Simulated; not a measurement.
# TeO4BrBi2, a composed functional: a self-consistent calculation at fixed positions

Program: an electronic-structure code (development build), plane waves with its own PAW datasets. The cell is a known structure type with other elements put in, then strained and with its atoms displaced. It was generated, and needn't be a real material.

## Input

Lengths are in Å, energies in eV and positions fractional. Keys for the starting density, mixing and convergence are left out.

```yaml
crystal:
  lattice:
    - [3.904519, 0.009361, -0.000658]
    - [0.009361, 3.955993, 0.039246]
    - [-0.001552, 0.092621, 9.160237]
  atoms:
    - { symbol: Te, position: [0.974772, 0.996168, 0.997543] }
    - { symbol: O, position: [0.480165, 0.013998, 0.841872] }
    - { symbol: O, position: [0.993434, 0.488572, 0.856792] }
    - { symbol: O, position: [0.494515, 0.990173, 0.149672] }
    - { symbol: O, position: [0.969847, 0.491985, 0.138473] }
    - { symbol: Br, position: [0.036774, 0.996166, 0.504704] }
    - { symbol: Bi, position: [0.506584, 0.460655, 0.73243] }
    - { symbol: Bi, position: [0.502831, 0.510147, 0.27639] }
kpoints:
  mp_grid: { grid: [5, 5, 2], shift: [0.0, 0.5, 0.5] }
magnetization:
  spin_polarized: false
scf:
  occupations: { method: fermi_dirac }
  lower_state_search: "off"
hamiltonian:
  pseudopotentials: { kind: paw }
  xc: { exchange: r2scan, correlation: pbe }
basis:
  ecutwfc: 500
```

## Result

- Free energy: -36876.1225 eV per cell, -4609.5153 eV per atom (its zero depends on the PAW datasets)
- Energy extrapolated to zero smearing: -36876.0794 eV per cell
- Valence electrons: 77
- k-points at the start of the run: 25
- Spin: not polarised

Electrons near each atom are the smooth valence density's integral over a sphere (radii in Å: Te 1.40, O 0.95, Br 1.40, Bi 1.40). The spheres may overlap, only waves up to 11 Å⁻¹ are summed, and the values aren't ionic charges.

| Atom | Electrons |
|---|---|
| Te 1 | 13.70 |
| O 2 | 5.74 |
| O 3 | 5.70 |
| O 4 | 5.66 |
| O 5 | 5.66 |
| Br 6 | 6.11 |
| Bi 7 | 12.79 |
| Bi 8 | 12.63 |

Long-wave Fourier components of the smooth valence density, as its integral over the cell times exp(-iG·r), in electrons:

| h k l | d, Å | Re | Im |
|---|---|---|---|
| 0 0 1 | 9.159 | 18.6 | 0.81 |
| 0 0 2 | 4.579 | -9.80 | 0.95 |
| 0 1 0 | 3.955 | -3.98 | -2.15 |
| 1 0 0 | 3.905 | -4.58 | 1.69 |
| 0 1 1 | 3.658 | 12.2 | 0.39 |
| 0 1 -1 | 3.605 | 5.24 | -0.63 |
| 1 0 -1 | 3.592 | 9.23 | 2.53 |
| 1 0 1 | 3.591 | 10.6 | 2.98 |
| 0 0 3 | 3.053 | -4.05 | -0.91 |
| 0 1 2 | 3.023 | 25.8 | 1.02 |
| 1 0 -2 | 2.972 | 27.1 | 0.91 |
| 1 0 2 | 2.970 | 29.0 | -0.02 |
| 0 1 -2 | 2.964 | 25.0 | 2.67 |
| 1 1 0 | 2.785 | 8.22 | -0.14 |

This state isn't known to be the ground state.
